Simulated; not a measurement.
# Bi2Cd3I2Se3, PBE0: a self-consistent calculation at fixed positions

Program: an electronic-structure code (development build), plane waves with its own PAW datasets. The cell is a crystal's, with a point defect. It was generated, and needn't be a real material.

## Input

Lengths are in Å, energies in eV and positions fractional. Keys for the starting density, mixing and convergence are left out.

```yaml
crystal:
  lattice:
    - [-0.000708, 4.261872, 0.00035]
    - [6.94563, -2.132089, -0.001667]
    - [0.16143, -0.000878, -10.364893]
  atoms:
    - { symbol: Bi, position: [0.361049, 0.632615, 0.317714] }
    - { symbol: Bi, position: [0.74078, 0.443048, 0.699326] }
    - { symbol: Cd, position: [0.001421, 0.971232, 0.470936] }
    - { symbol: Cd, position: [0.987143, 0.997239, 0.010746] }
    - { symbol: I, position: [0.414381, 0.729302, 0.933898] }
    - { symbol: I, position: [0.625869, 0.280532, 0.077233] }
    - { symbol: Se, position: [0.873322, 0.854205, 0.274744] }
    - { symbol: Se, position: [0.079566, 0.215475, 0.757436] }
    - { symbol: Cd, position: [0.40851, 0.736616, 0.567662] }
    - { symbol: Se, position: [0.674392, 0.349285, 0.424377] }
kpoints:
  mp_grid: { grid: [3, 2, 1], shift: [0, 0, 0] }
magnetization:
  spin_polarized: false
scf:
  occupations: { method: fermi_dirac, width: 0.0546 }
hamiltonian:
  pseudopotentials: { kind: paw }
  xc: pbe0
total_charge: -2
basis:
  ecutwfc: 420
```

## Result

The hybrid ran on the mesh above. Its free energy and density were then corrected to a 5×3×2 mesh, by adding the change that a PBE run showed between the two meshes.

- Free energy: -80992.9441 eV per cell, -8099.2944 eV per atom (its zero depends on the PAW datasets)
- Valence electrons: 174
- k-points at the start of the run: 4
- Spin: not polarised

Electrons near each atom are the smooth valence density's integral over a sphere (radii in Å: Bi 1.40, Cd 1.40, I 1.40, Se 1.40). The spheres may overlap, only waves up to 11 Å⁻¹ are summed, and the values aren't ionic charges.

| Atom | Electrons |
|---|---|
| Bi 1 | 13.06 |
| Bi 2 | 12.80 |
| Cd 3 | 18.99 |
| Cd 4 | 18.64 |
| I 5 | 15.19 |
| I 6 | 15.18 |
| Se 7 | 15.60 |
| Se 8 | 15.11 |
| Cd 9 | 18.87 |
| Se 10 | 14.96 |

Long-wave Fourier components of the smooth valence density, as its integral over the cell times exp(-iG·r), in electrons:

| h k l | d, Å | Re | Im |
|---|---|---|---|
| 0 0 1 | 10.365 | -13.8 | -4.17 |
| 0 1 0 | 6.944 | 12.5 | 12.4 |
| 0 1 1 | 5.812 | 23.8 | -22.4 |
| 0 1 -1 | 5.728 | -2.07 | -3.48 |
| 0 0 2 | 5.182 | 25.7 | 8.23 |
| 0 1 2 | 4.185 | 15.0 | 11.8 |
| 0 1 -2 | 4.122 | 34.4 | 7.23 |
| 1 -1 0 | 4.075 | 22.7 | 10.4 |
| 1 0 0 | 4.074 | 5.84 | 11.7 |
| 1 -1 -1 | 3.798 | 15.0 | 10.7 |
| 1 0 1 | 3.797 | 15.6 | 0.28 |
| 1 -1 1 | 3.786 | -11.9 | -6.15 |
| 1 0 -1 | 3.786 | -12.0 | -1.26 |
| 0 2 0 | 3.472 | -19.4 | 19.2 |

This state isn't known to be the ground state.
